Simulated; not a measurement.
# F6LiMnPt2, PBE: a self-consistent calculation at fixed positions

Program: an electronic-structure code (development build), plane waves with its own PAW datasets. The cell is a known structure type with other elements put in, at an estimated volume. It was generated, and needn't be a real material.

## Input

Lengths are in Å, energies in eV and positions fractional. Keys for the starting density, mixing and convergence are left out.

```yaml
crystal:
  lattice:
    - [0.0, 3.7679212, 3.7679212]
    - [3.7679212, 0.0, 3.7679212]
    - [3.7679212, 3.7679212, 0.0]
  atoms:
    - { symbol: F, position: [0.785, 0.215, 0.215] }
    - { symbol: F, position: [0.215, 0.785, 0.215] }
    - { symbol: F, position: [0.215, 0.785, 0.785] }
    - { symbol: F, position: [0.785, 0.215, 0.785] }
    - { symbol: F, position: [0.215, 0.215, 0.785] }
    - { symbol: F, position: [0.785, 0.785, 0.215] }
    - { symbol: Li, position: [0.5, 0.5, 0.5] }
    - { symbol: Mn, position: [0.0, 0.0, 0.0], spin: 4.5 }
    - { symbol: Pt, position: [0.25, 0.25, 0.25] }
    - { symbol: Pt, position: [0.75, 0.75, 0.75] }
kpoints:
  mp_grid: { grid: [4, 4, 4], shift: [0.0, 0.0, 0.0] }
magnetization:
  spin_polarized: true
scf:
  occupations: { method: fermi_dirac }
hamiltonian:
  pseudopotentials: { kind: paw }
  xc: pbe
basis:
  ecutwfc: 420
```

## Result

- Free energy: -33989.1349 eV per cell, -3398.9135 eV per atom (its zero depends on the PAW datasets)
- Energy extrapolated to zero smearing: -33988.9896 eV per cell
- Valence electrons: 96
- k-points at the start of the run: 8
- Spin: collinear
- Total spin moment of the cell: about 1.8 μB

Electrons near each atom are the smooth valence density's integral over a sphere (radii in Å: F 0.96, Li 1.40, Mn 1.40, Pt 1.40). The spheres may overlap, only waves up to 11 Å⁻¹ are summed, and the values aren't ionic charges. The spin moments are the program's own, from other spheres that don't overlap.

| Atom | Electrons | Spin moment, μB |
|---|---|---|
| F 1 | 6.87 | 0.04 |
| F 2 | 6.87 | 0.04 |
| F 3 | 6.87 | 0.04 |
| F 4 | 6.87 | 0.04 |
| F 5 | 6.87 | 0.04 |
| F 6 | 6.87 | 0.04 |
| Li 7 | 2.84 | 0.00 |
| Mn 8 | 21.25 | 1.83 |
| Pt 9 | 16.61 | -0.30 |
| Pt 10 | 16.61 | -0.30 |

Long-wave Fourier components of the smooth valence density, as its integral over the cell times exp(-iG·r), in electrons:

| h k l | d, Å | Re | Im |
|---|---|---|---|
| 0 0 1 | 4.351 | 18.1 | 0.00 |
| 0 1 0 | 4.351 | 18.1 | 0.00 |
| 1 0 0 | 4.351 | 18.1 | 0.00 |
| 1 1 1 | 4.351 | 18.1 | 0.00 |
| 0 1 1 | 3.768 | 0.59 | 0.00 |
| 1 0 1 | 3.768 | 0.59 | 0.00 |
| 1 1 0 | 3.768 | 0.59 | 0.00 |
| 0 1 -1 | 2.664 | 22.4 | 0.00 |
| 1 0 -1 | 2.664 | 22.4 | 0.00 |
| 1 1 2 | 2.664 | 22.4 | 0.00 |
| 1 2 1 | 2.664 | 22.4 | 0.00 |
| 1 -1 0 | 2.664 | 22.4 | 0.00 |
| 2 1 1 | 2.664 | 22.4 | 0.00 |
| 0 1 2 | 2.272 | 5.24 | 0.00 |

This state isn't known to be the ground state.
